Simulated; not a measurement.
# AsSm, LDA: a self-consistent calculation at fixed positions

Program: an electronic-structure code (development build), plane waves with its own PAW datasets. The cell is a known structure type with other elements put in, at an estimated volume. It was generated, and needn't be a real material.

## Input

Lengths are in Å, energies in eV and positions fractional. Keys for the starting density, mixing and convergence are left out.

```yaml
crystal:
  lattice:
    - [0.0, 3.015847, 3.015847]
    - [3.015847, 0.0, 3.015847]
    - [3.015847, 3.015847, 0.0]
  atoms:
    - { symbol: As, position: [0.0, 0.0, 0.0] }
    - { symbol: Sm, position: [0.5, 0.5, 0.5] }
kpoints:
  mp_grid: { grid: [5, 5, 5], shift: [0.0, 0.0, 0.0] }
magnetization:
  spin_polarized: false
scf:
  occupations: { method: fermi_dirac, width: 0.0306 }
  lower_state_search: "off"
hamiltonian:
  pseudopotentials: { kind: paw }
  xc: lda
basis:
  ecutwfc: 420
```

## Result

- Free energy: -12820.1297 eV per cell, -6410.0648 eV per atom (its zero depends on the PAW datasets)
- Energy extrapolated to zero smearing: -12820.0372 eV per cell
- Valence electrons: 31
- k-points at the start of the run: 10
- Spin: not polarised

Electrons near each atom are the smooth valence density's integral over a sphere (radii in Å: As 1.40, Sm 1.40). The spheres may overlap, only waves up to 11 Å⁻¹ are summed, and the values aren't ionic charges.

| Atom | Electrons |
|---|---|
| As 1 | 14.12 |
| Sm 2 | 13.64 |

Long-wave Fourier components of the smooth valence density, as its integral over the cell times exp(-iG·r), in electrons:

| h k l | d, Å | Re | Im |
|---|---|---|---|
| 0 0 1 | 3.482 | 1.24 | 0.00 |
| 0 1 0 | 3.482 | 1.24 | 0.00 |
| 1 0 0 | 3.482 | 1.24 | 0.00 |
| 1 1 1 | 3.482 | 1.24 | 0.00 |
| 0 1 1 | 3.016 | 18.8 | 0.00 |
| 1 0 1 | 3.016 | 18.8 | 0.00 |
| 1 1 0 | 3.016 | 18.8 | 0.00 |
| 1 2 1 | 2.132 | 13.3 | 0.00 |
| 2 1 1 | 2.132 | 13.3 | 0.00 |
| 0 1 -1 | 2.132 | 13.3 | 0.00 |
| 1 0 -1 | 2.132 | 13.3 | 0.00 |
| 1 1 2 | 2.132 | 13.3 | 0.00 |
| 1 -1 0 | 2.132 | 13.3 | 0.00 |
| 0 1 2 | 1.819 | 2.13 | 0.00 |

This state isn't known to be the ground state.
